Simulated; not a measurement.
# F6K2, r2SCAN: a self-consistent calculation at fixed positions

Program: an electronic-structure code (development build), plane waves with its own PAW datasets. The cell is a crystal's, with a point defect. It was generated, and needn't be a real material.

## Input

Lengths are in Å, energies in eV and positions fractional. Keys for the starting density, mixing and convergence are left out.

```yaml
crystal:
  lattice:
    - [5.924329, 0.014228, -0.032271]
    - [-2.949843, 4.999555, 0.025404]
    - [-0.026291, 0.008719, 4.863378]
  atoms:
    - { symbol: F, position: [0.153593, 0.829902, 0.25779] }
    - { symbol: F, position: [0.138835, 0.305116, 0.230204] }
    - { symbol: F, position: [0.686647, 0.848679, 0.258241] }
    - { symbol: F, position: [0.843782, 0.152516, 0.76085] }
    - { symbol: F, position: [0.32375, 0.156702, 0.758698] }
    - { symbol: F, position: [0.84726, 0.689667, 0.762078] }
    - { symbol: K, position: [0.336445, 0.652747, 0.69449] }
    - { symbol: K, position: [0.665208, 0.31697, 0.312525] }
kpoints:
  mp_grid: { grid: [4, 4, 4], shift: [0.5, 0.0, 0.5] }
magnetization:
  spin_polarized: false
scf:
  occupations: { method: fermi_dirac }
  lower_state_search: "off"
hamiltonian:
  pseudopotentials: { kind: paw }
  xc: r2scan
basis:
  ecutwfc: 500
```

## Result

- Free energy: -7933.6049 eV per cell, -991.7006 eV per atom (its zero depends on the PAW datasets)
- Energy extrapolated to zero smearing: -7933.2272 eV per cell
- Valence electrons: 60
- k-points at the start of the run: 32
- Spin: not polarised

Electrons near each atom are the smooth valence density's integral over a sphere (radii in Å: F 0.96, K 1.40). The spheres may overlap, only waves up to 11 Å⁻¹ are summed, and the values aren't ionic charges.

| Atom | Electrons |
|---|---|
| F 1 | 6.42 |
| F 2 | 6.41 |
| F 3 | 6.42 |
| F 4 | 6.41 |
| F 5 | 6.42 |
| F 6 | 6.40 |
| K 7 | 7.80 |
| K 8 | 7.80 |

Long-wave Fourier components of the smooth valence density, as its integral over the cell times exp(-iG·r), in electrons:

| h k l | d, Å | Re | Im |
|---|---|---|---|
| 1 0 0 | 5.109 | 2.60 | 0.61 |
| 1 -1 0 | 5.088 | 1.34 | 1.01 |
| 0 1 0 | 5.007 | 2.77 | -0.47 |
| 0 0 1 | 4.863 | -3.55 | 0.13 |
| 1 0 -1 | 3.536 | 1.88 | 0.51 |
| 1 -1 -1 | 3.535 | 2.74 | -1.18 |
| 1 0 1 | 3.510 | 3.85 | -1.32 |
| 1 -1 1 | 3.496 | 2.60 | 1.86 |
| 0 1 1 | 3.495 | 1.07 | -1.68 |
| 0 1 -1 | 3.482 | 2.32 | -0.21 |
| 2 -1 0 | 2.962 | -0.62 | 0.62 |
| 1 1 0 | 2.914 | -0.24 | 1.46 |
| 1 -2 0 | 2.902 | -0.64 | -0.94 |
| 2 0 0 | 2.555 | -16.5 | 0.17 |

This state isn't known to be the ground state.
